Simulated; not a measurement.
# O7As2Mg2, PBE: a self-consistent calculation at fixed positions

Program: an electronic-structure code (development build), plane waves with its own PAW datasets. The cell is a slab in vacuum. It was generated, and needn't be a real material.

## Input

Lengths are in Å, energies in eV and positions fractional. Keys for the starting density, mixing and convergence are left out.

```yaml
crystal:
  lattice:
    - [5.52649, 0.0, 0.0]
    - [0.844976, -4.814594, 0.0]
    - [0.0, 0.0, 21.33364129]
  atoms:
    - { symbol: O, position: [0.219761, 0.391513, 0.51463623] }
    - { symbol: O, position: [0.909606, 0.723888, 0.39849229] }
    - { symbol: O, position: [0.482772, 0.785968, 0.48244754] }
    - { symbol: O, position: [0.794655, 0.462675, 0.59867953] }
    - { symbol: As, position: [0.009957, 0.242897, 0.55901745] }
    - { symbol: As, position: [0.691407, 0.939225, 0.44169727] }
    - { symbol: O, position: [0.131197, 0.919824, 0.60156825] }
    - { symbol: O, position: [0.570433, 0.255392, 0.39843175] }
    - { symbol: O, position: [0.846558, 0.090253, 0.49889295] }
    - { symbol: Mg, position: [0.248057, 0.529585, 0.42494757] }
    - { symbol: Mg, position: [0.459008, 0.639039, 0.57346025] }
kpoints:
  mp_grid: { grid: [4, 4, 1], shift: [0.5, 0.0, 0.0] }
magnetization:
  spin_polarized: false
scf:
  occupations: { method: cold, width: 0.0132 }
  lower_state_search: "off"
hamiltonian:
  pseudopotentials: { kind: paw }
  xc: pbe
efield:
  axis: 3
  dipole_correction: true
basis:
  ecutwfc: 420
```

## Result

- Free energy: -17531.4657 eV per cell, -1593.7696 eV per atom (its zero depends on the PAW datasets)
- Energy extrapolated to zero smearing: -17531.4657 eV per cell
- Valence electrons: 92
- k-points at the start of the run: 8
- Spin: not polarised

Electrons near each atom are the smooth valence density's integral over a sphere (radii in Å: O 0.95, As 1.40, Mg 1.40). The spheres may overlap, only waves up to 11 Å⁻¹ are summed, and the values aren't ionic charges.

| Atom | Electrons |
|---|---|
| O 1 | 5.72 |
| O 2 | 5.71 |
| O 3 | 5.75 |
| O 4 | 5.75 |
| As 5 | 15.76 |
| As 6 | 15.99 |
| O 7 | 5.58 |
| O 8 | 5.61 |
| O 9 | 5.85 |
| Mg 10 | 9.09 |
| Mg 11 | 9.07 |

Long-wave Fourier components of the smooth valence density, as the integral over the cell of the density times exp(-iG·r), in electrons:

| h k l | d, Å | Re | Im |
|---|---|---|---|
| 0 0 1 | 21.334 | -82.4 | -0.28 |
| 0 0 2 | 10.667 | 56.9 | 0.41 |
| 0 0 3 | 7.111 | -24.5 | -0.33 |
| 1 0 0 | 5.443 | 3.81 | 5.75 |
| 0 0 4 | 5.333 | -4.85 | 0.11 |
| 1 0 1 | 5.274 | 1.65 | 1.85 |
| 1 0 -1 | 5.274 | -7.77 | -11.4 |
| 1 0 2 | 4.848 | -6.93 | -9.14 |
| 1 0 -2 | 4.848 | 9.28 | 13.9 |
| 0 1 0 | 4.815 | -1.44 | 0.41 |
| 0 1 1 | 4.697 | 4.40 | -2.48 |
| 0 1 -1 | 4.697 | -3.18 | 2.72 |
| 0 1 2 | 4.388 | -5.78 | 3.58 |
| 0 1 -2 | 4.388 | 9.01 | -6.62 |

This state isn't known to be the ground state.
